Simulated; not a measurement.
# Co2TbB2, PBE: a self-consistent calculation at fixed positions

Program: an electronic-structure code (development build), plane waves with its own PAW datasets. The cell matches entry 1511007 of the Crystallography Open Database, at 1.025 times its volume per atom.

## Input

Lengths are in Å, energies in eV and positions fractional. Keys for the starting density, mixing and convergence are left out.

```yaml
crystal:
  lattice:
    - [-1.79319639, 1.79319639, 4.74841631]
    - [1.79319639, -1.79319639, 4.74841631]
    - [1.79319639, 1.79319639, -4.74841631]
  atoms:
    - { symbol: Co, position: [0.75, 0.25, 0.5] }
    - { symbol: Co, position: [0.25, 0.75, 0.5] }
    - { symbol: Tb, position: [0.0, 0.0, 0.0] }
    - { symbol: B, position: [0.375, 0.375, 0.0] }
    - { symbol: B, position: [0.625, 0.625, 0.0] }
kpoints:
  mp_grid: { grid: [5, 5, 7], shift: [0.5, 0.5, 0.0] }
magnetization:
  spin_polarized: true
scf:
  occupations: { method: gaussian, width: 0.1408 }
hamiltonian:
  pseudopotentials: { kind: paw }
  xc: pbe
basis:
  ecutwfc: 420
```

## Result

- Free energy: -20510.1039 eV per cell, -4102.0208 eV per atom (its zero depends on the PAW datasets)
- Energy extrapolated to zero smearing: -20510.0680 eV per cell
- Valence electrons: 59
- k-points at the start of the run: 54
- Spin: collinear
- Total spin moment of the cell: about 6.1 μB

Electrons near each atom are the smooth valence density's integral over a sphere (radii in Å: Co 1.39, Tb 1.40, B 1.15). The spheres may overlap, only waves up to 11 Å⁻¹ are summed, and the values aren't ionic charges. The spin moments are the program's own, from other spheres that don't overlap.

| Atom | Electrons | Spin moment, μB |
|---|---|---|
| Co 1 | 17.15 | 0.04 |
| Co 2 | 17.15 | 0.04 |
| Tb 3 | 16.79 | 5.96 |
| B 4 | 2.78 | -0.01 |
| B 5 | 2.78 | -0.01 |

Long-wave Fourier components of the smooth valence density, as its integral over the cell times exp(-iG·r), in electrons:

| h k l | d, Å | Re | Im |
|---|---|---|---|
| 1 1 -1 | 4.748 | -14.8 | 0.00 |
| 0 1 0 | 3.355 | 10.2 | 0.00 |
| 0 1 -1 | 3.355 | 10.2 | 0.00 |
| 1 0 0 | 3.355 | 10.2 | 0.00 |
| 1 0 -1 | 3.355 | 10.2 | 0.00 |
| 0 0 1 | 2.536 | -10.9 | 0.00 |
| 1 -1 0 | 2.536 | -10.9 | 0.00 |
| 2 2 -2 | 2.374 | 29.2 | 0.00 |
| 1 2 -2 | 2.373 | 10.5 | 0.00 |
| 1 2 -1 | 2.373 | 10.5 | 0.00 |
| 2 1 -2 | 2.373 | 10.5 | 0.00 |
| 2 1 -1 | 2.373 | 10.5 | 0.00 |
| 0 2 -1 | 2.237 | 29.5 | 0.00 |
| 1 1 0 | 2.237 | 29.5 | 0.00 |

This state isn't known to be the ground state. An open f shell has many self-consistent states, and a run often ends in a higher one.
